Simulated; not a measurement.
# Pt2H, r2SCAN: a self-consistent calculation at fixed positions

Program: an electronic-structure code (development build), plane waves with its own PAW datasets. The cell is a known structure type with other elements put in, at an estimated volume. It was generated, and needn't be a real material.

## Input

Lengths are in Å, energies in eV and positions fractional. Keys for the starting density, mixing and convergence are left out.

```yaml
crystal:
  lattice:
    - [0.0, 3.70339, 0.0]
    - [3.70339, 0.0, 0.0]
    - [1.851695, 1.851695, -2.796772]
  atoms:
    - { symbol: Pt, position: [0.75, 0.25, 0.5] }
    - { symbol: Pt, position: [0.25, 0.75, 0.5] }
    - { symbol: H, position: [0.0, 0.0, 0.0] }
kpoints:
  mp_grid: { grid: [6, 6, 6], shift: [0.0, 0.0, 0.5] }
magnetization:
  spin_polarized: false
scf:
  occupations: { method: fermi_dirac, width: 0.1437 }
  lower_state_search: "off"
hamiltonian:
  pseudopotentials: { kind: paw }
  xc: r2scan
basis:
  ecutwfc: 500
```

## Result

- Free energy: -25088.0104 eV per cell, -8362.6701 eV per atom (its zero depends on the PAW datasets)
- Energy extrapolated to zero smearing: -25087.9405 eV per cell
- Valence electrons: 37
- k-points at the start of the run: 28
- Spin: not polarised

Electrons near each atom are the smooth valence density's integral over a sphere (radii in Å: Pt 1.40, H 0.66). The spheres may overlap, only waves up to 11 Å⁻¹ are summed, and the values aren't ionic charges.

| Atom | Electrons |
|---|---|
| Pt 1 | 17.03 |
| Pt 2 | 17.03 |
| H 3 | 0.48 |

Long-wave Fourier components of the smooth valence density, as its integral over the cell times exp(-iG·r), in electrons:

| h k l | d, Å | Re | Im |
|---|---|---|---|
| 0 1 0 | 3.088 | 0.57 | 0.00 |
| 0 1 1 | 3.088 | 0.57 | 0.00 |
| 1 0 0 | 3.088 | 0.57 | 0.00 |
| 1 0 1 | 3.088 | 0.57 | 0.00 |
| 0 0 1 | 2.797 | -19.7 | 0.00 |
| 1 1 1 | 2.619 | -18.3 | 0.00 |
| 1 -1 0 | 2.619 | -18.3 | 0.00 |
| 1 1 0 | 1.912 | 12.1 | 0.00 |
| 1 1 2 | 1.912 | 12.1 | 0.00 |
| 1 -1 1 | 1.912 | 12.1 | 0.00 |
| 1 -1 -1 | 1.912 | 12.1 | 0.00 |
| 0 2 1 | 1.852 | 11.4 | 0.00 |
| 2 0 1 | 1.852 | 11.4 | 0.00 |
| 0 1 2 | 1.665 | 0.20 | 0.00 |

This state isn't known to be the ground state.
